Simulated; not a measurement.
# Ba3P3Na3, LDA: a self-consistent calculation at fixed positions

Program: an electronic-structure code (development build), plane waves with its own PAW datasets. The cell is a known structure type with other elements put in, at an estimated volume, with no exact symmetry. It was generated, and needn't be a real material.

## Input

Lengths are in Å, energies in eV and positions fractional. Keys for the starting density, mixing and convergence are left out.

```yaml
crystal:
  lattice:
    - [4.13645522, 7.12128974, 0.00446308]
    - [-4.10070294, 7.10064764, 0.03250308]
    - [-0.01651267, 0.01256882, 4.81350113]
  atoms:
    - { symbol: Ba, position: [0.57247, 0.437636, 0.501539] }
    - { symbol: Ba, position: [0.421747, 0.007304, 0.510349] }
    - { symbol: Ba, position: [0.98945, 0.586432, 0.501405] }
    - { symbol: P, position: [0.34267, 0.337382, 0.98087] }
    - { symbol: P, position: [0.676762, 0.660274, 0.995518] }
    - { symbol: Na, position: [0.240466, 0.768634, 0.992445] }
    - { symbol: Na, position: [0.768727, 0.007865, 0.979369] }
    - { symbol: Na, position: [0.999552, 0.240262, 0.961159] }
    - { symbol: P, position: [0.996951, 0.009658, 0.496328] }
kpoints:
  mp_grid: { grid: [3, 3, 4], shift: [0.5, 0.0, 0.0] }
magnetization:
  spin_polarized: false
scf:
  occupations: { method: fermi_dirac, width: 0.0666 }
  lower_state_search: "off"
hamiltonian:
  pseudopotentials: { kind: paw }
  xc: lda
basis:
  ecutwfc: 420
```

## Result

- Free energy: -23923.2070 eV per cell, -2658.1341 eV per atom (its zero depends on the PAW datasets)
- Energy extrapolated to zero smearing: -23923.2070 eV per cell
- Valence electrons: 72
- k-points at the start of the run: 19
- Spin: not polarised

Electrons near each atom are the smooth valence density's integral over a sphere (radii in Å: Ba 1.40, P 1.39, Na 1.40). The spheres may overlap, only waves up to 11 Å⁻¹ are summed, and the values aren't ionic charges.

| Atom | Electrons |
|---|---|
| Ba 1 | 7.34 |
| Ba 2 | 7.33 |
| Ba 3 | 7.34 |
| P 4 | 4.24 |
| P 5 | 4.26 |
| Na 6 | 8.28 |
| Na 7 | 8.28 |
| Na 8 | 8.29 |
| P 9 | 4.21 |

Long-wave Fourier components of the smooth valence density, as the integral over the cell of the density times exp(-iG·r), in electrons:

| h k l | d, Å | Re | Im |
|---|---|---|---|
| 1 0 0 | 7.143 | 3.59 | 0.61 |
| 0 1 0 | 7.112 | 3.30 | -0.07 |
| 1 1 0 | 7.111 | 4.15 | -0.80 |
| 0 0 1 | 4.813 | 7.95 | 4.22 |
| 1 -1 0 | 4.119 | -2.36 | 3.47 |
| 2 1 0 | 4.118 | -3.58 | -4.40 |
| 1 2 0 | 4.100 | -2.27 | 4.64 |
| 0 1 1 | 4.002 | 8.18 | 0.57 |
| 1 0 -1 | 3.998 | 6.72 | -1.40 |
| 1 1 1 | 3.996 | 7.96 | 0.15 |
| 1 0 1 | 3.986 | 6.26 | 1.21 |
| 1 1 -1 | 3.976 | 6.54 | 0.02 |
| 0 1 -1 | 3.971 | 4.77 | -1.52 |
| 2 0 0 | 3.572 | 2.89 | 2.02 |

This state isn't known to be the ground state.
